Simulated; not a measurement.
# F2S2Dy2, PBE +U: a self-consistent calculation at fixed positions

Program: an electronic-structure code (development build), plane waves with its own PAW datasets. The cell is a known structure type with other elements put in, at an estimated volume. It was generated, and needn't be a real material.

## Input

Lengths are in Å, energies in eV and positions fractional. Keys for the starting density, mixing and convergence are left out.

```yaml
crystal:
  lattice:
    - [3.781552, 0.0, 0.0]
    - [0.0, 3.781552, 0.0]
    - [0.0, 0.0, 6.87788]
  atoms:
    - { symbol: F, position: [0.75, 0.25, 0.0] }
    - { symbol: F, position: [0.25, 0.75, 0.0] }
    - { symbol: S, position: [0.25, 0.25, 0.6449] }
    - { symbol: S, position: [0.75, 0.75, 0.3551] }
    - { symbol: Dy, position: [0.25, 0.25, 0.22864], spin: 5, spin_axis: [0.44721, 0.0, 0.89443] }
    - { symbol: Dy, position: [0.75, 0.75, 0.77136], spin: 5, spin_axis: [0.44721, 0.0, -0.89443] }
kpoints:
  mp_grid: { grid: [5, 5, 3], shift: [0.0, 0.0, 0.5] }
magnetization:
  noncollinear: true
  spin_orbit: false
scf:
  occupations: { method: cold, width: 0.0275 }
hamiltonian:
  pseudopotentials: { kind: paw }
  xc: pbe
  hubbard:
    sites: [{ species: Dy, l: f, u_eff: 6.16 }]
    projectors: all-electron-ortho-atomic
total_charge: -1
basis:
  ecutwfc: 420
```

## Result

- Free energy: -24629.3393 eV per cell, -4104.8899 eV per atom (its zero depends on the PAW datasets)
- Energy extrapolated to zero smearing: -24629.3379 eV per cell
- Valence electrons: 67
- k-points at the start of the run: 22
- Spin: spinor wavefunctions
- Total spin moment of the cell: about (5.9, 0.0, 0.0) μB

Electrons near each atom are the smooth valence density's integral over a sphere (radii in Å: F 0.96, S 1.32, Dy 1.40). The spheres may overlap, only waves up to 11 Å⁻¹ are summed, and the values aren't ionic charges. The spin moments are the program's own, under a smooth weight round each atom that overlaps its neighbours', so an atom can show some of a neighbour's spin and they needn't add up to the total.

| Atom | Electrons | Spin moment (x, y, z), μB |
|---|---|---|
| F 1 | 6.76 | 0.03, 0.00, 0.00 |
| F 2 | 6.76 | 0.03, 0.00, 0.00 |
| S 3 | 5.56 | -0.01, 0.00, 0.00 |
| S 4 | 5.56 | -0.01, 0.00, 0.00 |
| Dy 5 | 17.93 | 2.83, 0.00, 3.34 |
| Dy 6 | 17.93 | 2.83, 0.00, -3.34 |

Eigenvalues of the Hubbard occupation matrices (spin and orbital together):

- Dy 5 4f: 0.00 0.01 0.01 0.01 0.48 1.00 1.00 1.00 1.00 1.00 1.00 1.00 1.00 1.00
- Dy 6 4f: 0.00 0.01 0.01 0.01 0.48 1.00 1.00 1.00 1.00 1.00 1.00 1.00 1.00 1.00

Long-wave Fourier components of the smooth valence density, as its integral over the cell times exp(-iG·r), in electrons:

| h k l | d, Å | Re | Im |
|---|---|---|---|
| 0 0 1 | 6.878 | 11.7 | 0.00 |
| 0 0 2 | 3.439 | -16.8 | 0.00 |
| 0 1 1 | 3.314 | -21.7 | 0.00 |
| 0 1 -1 | 3.314 | 21.7 | 0.00 |
| 1 0 1 | 3.314 | -21.7 | 0.00 |
| 1 0 -1 | 3.314 | 21.7 | 0.00 |
| 1 1 0 | 2.674 | -17.3 | 0.00 |
| 1 -1 0 | 2.674 | 17.3 | 0.00 |
| 0 1 2 | 2.544 | -9.63 | 0.00 |
| 0 1 -2 | 2.544 | 9.63 | 0.00 |
| 1 0 2 | 2.544 | -9.63 | 0.00 |
| 1 0 -2 | 2.544 | 9.63 | 0.00 |
| 1 1 1 | 2.492 | 9.10 | 0.00 |
| 1 1 -1 | 2.492 | 9.10 | 0.00 |

This state isn't known to be the ground state. An open f shell has many self-consistent states, and a run often ends in a higher one.
